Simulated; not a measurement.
# TmInNi4, r2SCAN: a self-consistent calculation at fixed positions

Program: an electronic-structure code (development build), plane waves with its own PAW datasets. The cell matches entry 7222521 of the Crystallography Open Database, at 1.004 times its volume per atom.

## Input

Lengths are in Å, energies in eV and positions fractional. Keys for the starting density, mixing and convergence are left out.

```yaml
crystal:
  lattice:
    - [0.0, 3.502235, 3.502235]
    - [3.502235, 0.0, 3.502235]
    - [3.502235, 3.502235, 0.0]
  atoms:
    - { symbol: Tm, position: [0.75, 0.75, 0.75] }
    - { symbol: In, position: [0.0, 0.0, 0.0] }
    - { symbol: Ni, position: [0.37437, 0.37437, 0.37437] }
    - { symbol: Ni, position: [0.87689, 0.37437, 0.37437] }
    - { symbol: Ni, position: [0.37437, 0.37437, 0.87689] }
    - { symbol: Ni, position: [0.37437, 0.87689, 0.37437] }
kpoints:
  mp_grid: { grid: [5, 5, 5], shift: [0.0, 0.0, 0.0] }
magnetization:
  spin_polarized: false
scf:
  occupations: { method: fermi_dirac }
  lower_state_search: standard
hamiltonian:
  pseudopotentials: { kind: paw }
  xc: r2scan
basis:
  ecutwfc: 500
```

## Result

- Free energy: -41916.8755 eV per cell, -6986.1459 eV per atom (its zero depends on the PAW datasets)
- Energy extrapolated to zero smearing: -41916.6500 eV per cell
- Valence electrons: 108
- k-points at the start of the run: 63 (the crystal's symmetry wasn't imposed)
- Spin: not polarised

Electrons near each atom are the smooth valence density's integral over a sphere (radii in Å: Tm 1.40, In 1.40, Ni 1.38). The spheres may overlap, only waves up to 11 Å⁻¹ are summed, and the values aren't ionic charges.

| Atom | Electrons |
|---|---|
| Tm 1 | 20.90 |
| In 2 | 11.42 |
| Ni 3 | 17.83 |
| Ni 4 | 17.83 |
| Ni 5 | 17.83 |
| Ni 6 | 17.83 |

Long-wave Fourier components of the smooth valence density, as its integral over the cell times exp(-iG·r), in electrons:

| h k l | d, Å | Re | Im |
|---|---|---|---|
| 0 0 1 | 4.044 | -12.1 | -3.70 |
| 0 1 0 | 4.044 | -12.1 | -3.70 |
| 1 0 0 | 4.044 | -12.1 | -3.70 |
| 1 1 1 | 4.044 | -12.1 | 3.70 |
| 0 1 1 | 3.502 | -9.01 | 0.00 |
| 1 0 1 | 3.502 | -9.01 | 0.00 |
| 1 1 0 | 3.502 | -9.01 | 0.00 |
| 0 1 -1 | 2.477 | 20.1 | 0.00 |
| 1 0 -1 | 2.477 | 20.1 | 0.00 |
| 1 1 2 | 2.477 | 20.1 | 0.00 |
| 1 2 1 | 2.477 | 20.1 | 0.00 |
| 1 -1 0 | 2.477 | 20.1 | 0.00 |
| 2 1 1 | 2.477 | 20.1 | 0.00 |
| 0 1 2 | 2.112 | 20.7 | -27.6 |

This state isn't known to be the ground state.
